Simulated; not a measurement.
# AsRbF6, a composed functional: a self-consistent calculation at fixed positions

Program: an electronic-structure code (development build), plane waves with its own PAW datasets. The cell is a known structure type with other elements put in, at an estimated volume, with no exact symmetry. It was generated, and needn't be a real material.

## Input

Lengths are in Å, energies in eV and positions fractional. Keys for the starting density, mixing and convergence are left out.

```yaml
crystal:
  lattice:
    - [3.71764707, 2.15253766, 2.55549224]
    - [-3.68021378, 2.1140121, 2.53321743]
    - [-0.01464715, -4.27227328, 2.54919184]
  atoms:
    - { symbol: As, position: [0.987652, 0.993756, 0.016728] }
    - { symbol: Rb, position: [0.496707, 0.503355, 0.466543] }
    - { symbol: F, position: [0.724477, 0.772658, 0.108227] }
    - { symbol: F, position: [0.131472, 0.731517, 0.795233] }
    - { symbol: F, position: [0.823212, 0.116958, 0.72757] }
    - { symbol: F, position: [0.309537, 0.235133, 0.901666] }
    - { symbol: F, position: [0.909459, 0.275647, 0.20324] }
    - { symbol: F, position: [0.214537, 0.900745, 0.297316] }
kpoints:
  mp_grid: { grid: [4, 4, 4], shift: [0.5, 0.0, 0.0] }
magnetization:
  spin_polarized: false
scf:
  occupations: { method: fermi_dirac }
  lower_state_search: "off"
hamiltonian:
  pseudopotentials: { kind: paw }
  xc: { exchange: { rpw86: 0.42, b88: 0.58 }, correlation: pbesol }
basis:
  ecutwfc: 420
```

## Result

- Free energy: -13062.2451 eV per cell, -1632.7806 eV per atom (its zero depends on the PAW datasets)
- Energy extrapolated to zero smearing: -13062.2451 eV per cell
- Valence electrons: 66
- k-points at the start of the run: 32
- Spin: not polarised

Electrons near each atom are the smooth valence density's integral over a sphere (radii in Å: As 1.40, Rb 1.40, F 0.96). The spheres may overlap, only waves up to 11 Å⁻¹ are summed, and the values aren't ionic charges.

| Atom | Electrons |
|---|---|
| As 1 | 16.16 |
| Rb 2 | 7.47 |
| F 3 | 6.74 |
| F 4 | 6.67 |
| F 5 | 6.72 |
| F 6 | 6.64 |
| F 7 | 6.78 |
| F 8 | 6.70 |

Long-wave Fourier components of the smooth valence density, as its integral over the cell times exp(-iG·r), in electrons:

| h k l | d, Å | Re | Im |
|---|---|---|---|
| 1 0 0 | 4.932 | 16.3 | -0.77 |
| 0 0 1 | 4.912 | 16.9 | -2.59 |
| 0 1 0 | 4.881 | 15.4 | -0.02 |
| 1 0 -1 | 3.715 | 11.7 | 1.82 |
| 1 -1 0 | 3.699 | 14.3 | 0.83 |
| 0 1 -1 | 3.682 | 11.2 | -0.26 |
| 1 0 1 | 3.285 | 17.2 | 1.19 |
| 1 1 0 | 3.278 | 19.1 | 0.10 |
| 0 1 1 | 3.278 | 16.4 | -0.76 |
| 1 -1 -1 | 2.961 | 12.5 | 2.96 |
| 1 1 -1 | 2.952 | 11.6 | 1.84 |
| 1 -1 1 | 2.949 | 11.5 | -2.01 |
| 1 1 1 | 2.546 | -16.1 | 3.45 |
| 2 0 0 | 2.466 | -2.19 | 4.53 |

This state isn't known to be the ground state.
